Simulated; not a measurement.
# Zn4Pd2O8, a composed functional: a self-consistent calculation at fixed positions

Program: an electronic-structure code (development build), plane waves with its own PAW datasets. The cell matches entry 1541397 of the Crystallography Open Database, at 1.014 times its volume per atom.

## Input

Lengths are in Å, energies in eV and positions fractional. Keys for the starting density, mixing and convergence are left out.

```yaml
crystal:
  lattice:
    - [0.0, 4.27457257, 4.27457257]
    - [4.27457257, 0.0, 4.27457257]
    - [4.27457257, 4.27457257, 0.0]
  atoms:
    - { symbol: Zn, position: [0.5, 0.5, 0.5] }
    - { symbol: Zn, position: [0.0, 0.5, 0.5] }
    - { symbol: Zn, position: [0.5, 0.5, 0.0] }
    - { symbol: Zn, position: [0.5, 0.0, 0.5] }
    - { symbol: Pd, position: [0.875, 0.875, 0.875] }
    - { symbol: Pd, position: [0.125, 0.125, 0.125] }
    - { symbol: O, position: [0.25, 0.25, 0.25] }
    - { symbol: O, position: [0.25, 0.75, 0.75] }
    - { symbol: O, position: [0.25, 0.25, 0.75] }
    - { symbol: O, position: [0.75, 0.25, 0.75] }
    - { symbol: O, position: [0.75, 0.25, 0.25] }
    - { symbol: O, position: [0.75, 0.75, 0.75] }
    - { symbol: O, position: [0.25, 0.75, 0.25] }
    - { symbol: O, position: [0.75, 0.75, 0.25] }
kpoints:
  mp_grid: { grid: [4, 4, 4], shift: [0.0, 0.0, 0.0] }
magnetization:
  spin_polarized: false
scf:
  occupations: { method: fermi_dirac, width: 0.0657 }
  lower_state_search: "off"
hamiltonian:
  pseudopotentials: { kind: paw }
  xc: { exchange: { rpbe: 0.16, b88: 0.84 }, correlation: lda }
basis:
  ecutwfc: 420
```

## Result

- Free energy: -32124.8576 eV per cell, -2294.6327 eV per atom (its zero depends on the PAW datasets)
- Energy extrapolated to zero smearing: -32124.8127 eV per cell
- Valence electrons: 132
- k-points at the start of the run: 8
- Spin: not polarised

Electrons near each atom are the smooth valence density's integral over a sphere (radii in Å: Zn 1.40, Pd 1.40, O 0.95). The spheres may overlap, only waves up to 11 Å⁻¹ are summed, and the values aren't ionic charges.

| Atom | Electrons |
|---|---|
| Zn 1 | 11.44 |
| Zn 2 | 11.44 |
| Zn 3 | 11.44 |
| Zn 4 | 11.44 |
| Pd 5 | 18.31 |
| Pd 6 | 18.31 |
| O 7 | 5.74 |
| O 8 | 5.74 |
| O 9 | 5.74 |
| O 10 | 5.74 |
| O 11 | 5.74 |
| O 12 | 5.74 |
| O 13 | 5.74 |
| O 14 | 5.74 |

Long-wave Fourier components of the smooth valence density, as its integral over the cell times exp(-iG·r), in electrons:

| h k l | d, Å | Re | Im |
|---|---|---|---|
| 0 0 1 | 4.936 | 0.63 | 0.00 |
| 0 1 0 | 4.936 | 0.63 | 0.00 |
| 1 0 0 | 4.936 | 0.63 | 0.00 |
| 1 1 1 | 4.936 | -0.63 | 0.00 |
| 0 1 -1 | 3.023 | 22.9 | 0.00 |
| 1 0 -1 | 3.023 | 22.9 | 0.00 |
| 1 1 2 | 3.023 | -22.9 | 0.00 |
| 1 2 1 | 3.023 | -22.9 | 0.00 |
| 1 -1 0 | 3.023 | 22.9 | 0.00 |
| 2 1 1 | 3.023 | -22.9 | 0.00 |
| 0 1 2 | 2.578 | -29.7 | 0.00 |
| 0 2 1 | 2.578 | -29.7 | 0.00 |
| 1 0 2 | 2.578 | -29.7 | 0.00 |
| 1 1 -1 | 2.578 | 29.7 | 0.00 |

This state isn't known to be the ground state.
